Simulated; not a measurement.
# RhIrF6, PBE +U with spin-orbit coupling: a self-consistent calculation at fixed positions

Program: an electronic-structure code (development build), plane waves with its own PAW datasets. The cell is a known structure type with other elements put in, then strained and with its atoms displaced. It was generated, and needn't be a real material.

## Input

Lengths are in Å, energies in eV and positions fractional. Keys for the starting density, mixing and convergence are left out.

```yaml
crystal:
  lattice:
    - [5.101917, 0.004043, -0.025443]
    - [-2.547458, 4.432639, 0.028256]
    - [-0.025758, -2.939922, 4.691234]
  atoms:
    - { symbol: Rh, position: [0.975431, 0.967111, 0.969698], spin: 1, spin_axis: [-0.00465, -0.53102, 0.84735] }
    - { symbol: Ir, position: [0.507682, 0.006432, 0.475886], spin: 1, spin_axis: [-0.00465, -0.53102, 0.84735] }
    - { symbol: F, position: [0.257521, 0.873841, 0.746252] }
    - { symbol: F, position: [0.898201, 0.126053, 0.748841] }
    - { symbol: F, position: [0.635599, 0.500189, 0.77603] }
    - { symbol: F, position: [0.782805, 0.124634, 0.224843] }
    - { symbol: F, position: [0.151629, 0.925882, 0.275312] }
    - { symbol: F, position: [0.381786, 0.5141, 0.279292] }
kpoints:
  mp_grid: { grid: [4, 5, 4], shift: [0.0, 0.0, 0.0] }
magnetization:
  noncollinear: true
  spin_orbit: true
scf:
  occupations: { method: fermi_dirac }
hamiltonian:
  pseudopotentials: { kind: paw_fr }
  xc: pbe
  hubbard:
    projectors: all-electron-ortho-atomic
    sites:
      - { species: Ir, l: d, u_eff: 2.83 }
      - { species: Rh, l: d, u_eff: 3.52 }
basis:
  ecutwfc: 420
```

## Result

- Free energy: -23212.2462 eV per cell, -2901.5308 eV per atom (its zero depends on the PAW datasets)
- Energy extrapolated to zero smearing: -23212.2461 eV per cell
- Valence electrons: 76
- k-points at the start of the run: 80
- Spin: spinor wavefunctions, with every site's spin moment under 0.01 μB

Electrons near each atom are the smooth valence density's integral over a sphere (radii in Å: Rh 1.40, Ir 1.40, F 0.96). The spheres may overlap, only waves up to 11 Å⁻¹ are summed, and the values aren't ionic charges.

| Atom | Electrons |
|---|---|
| Rh 1 | 16.90 |
| Ir 2 | 16.11 |
| F 3 | 6.70 |
| F 4 | 6.75 |
| F 5 | 6.80 |
| F 6 | 6.79 |
| F 7 | 6.79 |
| F 8 | 6.71 |

Eigenvalues of the Hubbard occupation matrices (spin and orbital together):

- Rh 1 4d: 0.32 0.32 0.33 0.33 0.98 0.98 0.99 0.99 0.99 0.99
- Ir 2 5d: 0.28 0.28 0.29 0.29 0.98 0.98 0.98 0.98 0.99 0.99

Long-wave Fourier components of the smooth valence density, as its integral over the cell times exp(-iG·r), in electrons:

| h k l | d, Å | Re | Im |
|---|---|---|---|
| 0 0 1 | 4.701 | -0.03 | 0.75 |
| 1 -1 0 | 4.232 | 2.51 | 0.42 |
| 0 1 -1 | 4.222 | 1.56 | 2.38 |
| 1 0 0 | 4.216 | 1.22 | 1.54 |
| 0 1 0 | 3.766 | 29.5 | 1.05 |
| 1 0 -1 | 3.757 | 28.3 | 0.20 |
| 1 -1 1 | 3.724 | 28.6 | 2.15 |
| 1 -1 -1 | 2.773 | 12.7 | -2.45 |
| 1 0 1 | 2.751 | 13.5 | 7.40 |
| 0 1 -2 | 2.751 | 14.5 | -0.51 |
| 1 1 -1 | 2.560 | 5.36 | 0.10 |
| 1 -2 1 | 2.556 | 1.57 | 1.17 |
| 2 -1 0 | 2.551 | 4.39 | 3.33 |
| 0 1 1 | 2.388 | -0.64 | 0.58 |

This state isn't known to be the ground state.
